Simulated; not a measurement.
# Li4Se2, r2SCAN: a self-consistent calculation at fixed positions

Program: an electronic-structure code (development build), plane waves with its own PAW datasets. The cell is a known structure type with other elements put in, at an estimated volume, with no exact symmetry. It was generated, and needn't be a real material.

## Input

Lengths are in Å, energies in eV and positions fractional. Keys for the starting density, mixing and convergence are left out.

```yaml
crystal:
  lattice:
    - [-5.8247159, 2.96550829, 2.88411493]
    - [2.91463319, 0.01446627, 2.87419914]
    - [2.88278284, 2.86004043, 0.04631762]
  atoms:
    - { symbol: Li, position: [0.131509, 0.332353, 0.437087] }
    - { symbol: Li, position: [0.639291, 0.956548, 0.870403] }
    - { symbol: Li, position: [0.374455, 0.089858, 0.156137] }
    - { symbol: Li, position: [0.85053, 0.572376, 0.698999] }
    - { symbol: Se, position: [0.013726, 0.031837, 0.97578] }
    - { symbol: Se, position: [0.495234, 0.427792, 0.559768] }
kpoints:
  mp_grid: { grid: [3, 5, 5], shift: [0.5, 0.0, 0.0] }
magnetization:
  spin_polarized: false
scf:
  occupations: { method: fermi_dirac, width: 0.0386 }
  lower_state_search: "off"
hamiltonian:
  pseudopotentials: { kind: paw }
  xc: r2scan
basis:
  ecutwfc: 500
```

## Result

- Free energy: -11784.2186 eV per cell, -1964.0364 eV per atom (its zero depends on the PAW datasets)
- Energy extrapolated to zero smearing: -11784.2186 eV per cell
- Valence electrons: 44
- k-points at the start of the run: 38
- Spin: not polarised

Electrons near each atom are the smooth valence density's integral over a sphere (radii in Å: Li 1.40, Se 1.40). The spheres may overlap, only waves up to 11 Å⁻¹ are summed, and the values aren't ionic charges.

| Atom | Electrons |
|---|---|
| Li 1 | 3.16 |
| Li 2 | 3.21 |
| Li 3 | 3.03 |
| Li 4 | 2.96 |
| Se 5 | 15.26 |
| Se 6 | 15.30 |

Long-wave Fourier components of the smooth valence density, as its integral over the cell times exp(-iG·r), in electrons:

| h k l | d, Å | Re | Im |
|---|---|---|---|
| 1 0 0 | 6.739 | -0.23 | -1.40 |
| 1 -1 -1 | 3.496 | -0.90 | -0.04 |
| 0 1 0 | 3.447 | 1.79 | -9.08 |
| 0 0 1 | 3.435 | 0.70 | 7.18 |
| 2 0 0 | 3.370 | 22.3 | -1.39 |
| 0 1 1 | 3.349 | 24.5 | 0.15 |
| 1 -1 0 | 3.325 | 21.4 | -3.71 |
| 1 0 -1 | 3.277 | 23.0 | 2.09 |
| 2 -1 -1 | 2.905 | 14.4 | -2.92 |
| 1 0 1 | 2.882 | 13.7 | -1.14 |
| 1 1 0 | 2.864 | 13.0 | 1.32 |
| 1 1 1 | 2.667 | -0.37 | -1.76 |
| 2 -1 0 | 2.666 | 1.90 | 3.58 |
| 2 0 -1 | 2.622 | 0.00 | -5.83 |

This state isn't known to be the ground state.
